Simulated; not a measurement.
# Sm2Ir4, PBE: a self-consistent calculation at fixed positions

Program: an electronic-structure code (development build), plane waves with its own PAW datasets. The cell is a known structure type with other elements put in, then strained and with its atoms displaced. It was generated, and needn't be a real material.

## Input

Lengths are in Å, energies in eV and positions fractional. Keys for the starting density, mixing and convergence are left out.

```yaml
crystal:
  lattice:
    - [-0.073618, 4.000386, 4.06273]
    - [3.94429, -0.06423, 4.053342]
    - [3.79833, 3.845037, 0.081731]
  atoms:
    - { symbol: Sm, position: [0.993568, 0.013431, 0.994138] }
    - { symbol: Sm, position: [0.246008, 0.256396, 0.257083] }
    - { symbol: Ir, position: [0.621794, 0.622679, 0.64537] }
    - { symbol: Ir, position: [0.130582, 0.61672, 0.620309] }
    - { symbol: Ir, position: [0.627197, 0.642171, 0.123879] }
    - { symbol: Ir, position: [0.624352, 0.129278, 0.621694] }
kpoints:
  mp_grid: { grid: [4, 4, 4], shift: [0.0, 0.0, 0.0] }
magnetization:
  spin_polarized: false
scf:
  occupations: { method: fermi_dirac }
  lower_state_search: "off"
hamiltonian:
  pseudopotentials: { kind: paw }
  xc: pbe
basis:
  ecutwfc: 420
```

## Result

- Free energy: -64224.8925 eV per cell, -10704.1487 eV per atom (its zero depends on the PAW datasets)
- Energy extrapolated to zero smearing: -64224.1163 eV per cell
- Valence electrons: 100
- k-points at the start of the run: 36
- Spin: not polarised

Electrons near each atom are the smooth valence density's integral over a sphere (radii in Å: Sm 1.40, Ir 1.40). The spheres may overlap, only waves up to 11 Å⁻¹ are summed, and the values aren't ionic charges.

| Atom | Electrons |
|---|---|
| Sm 1 | 13.68 |
| Sm 2 | 13.68 |
| Ir 3 | 15.84 |
| Ir 4 | 15.81 |
| Ir 5 | 15.85 |
| Ir 6 | 15.82 |

Long-wave Fourier components of the smooth valence density, as its integral over the cell times exp(-iG·r), in electrons:

| h k l | d, Å | Re | Im |
|---|---|---|---|
| 1 0 0 | 4.663 | -7.24 | 7.16 |
| 0 1 0 | 4.650 | -7.42 | 6.15 |
| 1 1 1 | 4.545 | -6.09 | -7.33 |
| 0 0 1 | 4.423 | -6.64 | 8.12 |
| 1 1 0 | 4.016 | -1.02 | -0.20 |
| 1 0 1 | 3.949 | -0.90 | 1.13 |
| 0 1 1 | 3.903 | 0.95 | 0.45 |
| 1 -1 0 | 2.857 | 16.2 | 3.04 |
| 2 1 1 | 2.850 | 16.2 | -0.61 |
| 1 2 1 | 2.826 | 15.8 | -1.68 |
| 0 1 -1 | 2.783 | 15.7 | 2.08 |
| 1 0 -1 | 2.772 | 15.7 | 2.57 |
| 1 1 2 | 2.701 | 15.5 | 3.19 |
| 2 0 1 | 2.432 | 18.2 | 18.2 |

This state isn't known to be the ground state.
